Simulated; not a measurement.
# Nd2O2Cl2, PBE +U: a self-consistent calculation at fixed positions

Program: an electronic-structure code (development build), plane waves with its own PAW datasets. The cell is a known structure type with other elements put in, then strained and with its atoms displaced. It was generated, and needn't be a real material.

## Input

Lengths are in Å, energies in eV and positions fractional. Keys for the starting density, mixing and convergence are left out.

```yaml
crystal:
  lattice:
    - [3.688337, -0.003512, 0.002774]
    - [-0.003512, 3.68488, 0.002894]
    - [0.005667, 0.005911, 7.501981]
  atoms:
    - { symbol: Nd, position: [0.987685, 0.52838, 0.152493], spin: 3.0 }
    - { symbol: Nd, position: [0.472231, 0.033552, 0.855322], spin: 3.0 }
    - { symbol: O, position: [0.976931, 0.009232, 0.019119] }
    - { symbol: O, position: [0.485555, 0.503999, 0.999854] }
    - { symbol: Cl, position: [0.998636, 0.504069, 0.647171] }
    - { symbol: Cl, position: [0.504974, 0.008463, 0.329058] }
kpoints:
  mp_grid: { grid: [5, 5, 3], shift: [0.0, 0.0, 0.0] }
magnetization:
  spin_polarized: true
scf:
  occupations: { method: gaussian, width: 0.1704 }
hamiltonian:
  pseudopotentials: { kind: paw }
  xc: pbe
  hubbard:
    sites: [{ species: Nd, l: f, u_eff: 4.03 }]
    projectors: all-electron-ortho-atomic
basis:
  ecutwfc: 420
```

## Result

- Free energy: -17965.3371 eV per cell, -2994.2229 eV per atom (its zero depends on the PAW datasets)
- Energy extrapolated to zero smearing: -17965.3371 eV per cell
- Valence electrons: 54
- k-points at the start of the run: 38
- Spin: collinear
- Total spin moment of the cell: about 6.0 μB

Electrons near each atom are the smooth valence density's integral over a sphere (radii in Å: Nd 1.40, O 0.95, Cl 1.28). The spheres may overlap, only waves up to 11 Å⁻¹ are summed, and the values aren't ionic charges. The spin moments are the program's own, from other spheres that don't overlap.

| Atom | Electrons | Spin moment, μB |
|---|---|---|
| Nd 1 | 12.02 | 2.75 |
| Nd 2 | 11.89 | 2.76 |
| O 3 | 5.93 | -0.02 |
| O 4 | 5.93 | -0.02 |
| Cl 5 | 6.26 | -0.01 |
| Cl 6 | 6.31 | -0.01 |

Long-wave Fourier components of the smooth valence density, as its integral over the cell times exp(-iG·r), in electrons:

| h k l | d, Å | Re | Im |
|---|---|---|---|
| 0 0 1 | 7.502 | 19.1 | -1.58 |
| 0 0 2 | 3.751 | 1.46 | -1.55 |
| 1 0 0 | 3.688 | 0.08 | -0.34 |
| 0 1 0 | 3.685 | -0.07 | -0.55 |
| 1 0 1 | 3.312 | 0.86 | -5.82 |
| 0 1 1 | 3.309 | 2.68 | 3.93 |
| 1 0 -1 | 3.308 | -2.44 | 5.23 |
| 0 1 -1 | 3.305 | -1.27 | -4.55 |
| 1 0 2 | 2.632 | 1.49 | -16.3 |
| 0 1 2 | 2.631 | 1.80 | 14.4 |
| 1 0 -2 | 2.628 | -1.32 | 16.8 |
| 0 1 -2 | 2.627 | -2.51 | -14.5 |
| 1 -1 0 | 2.609 | -7.70 | -2.22 |
| 1 1 0 | 2.604 | -8.10 | 1.64 |

This state isn't known to be the ground state. An open f shell has many self-consistent states, and a run often ends in a higher one.
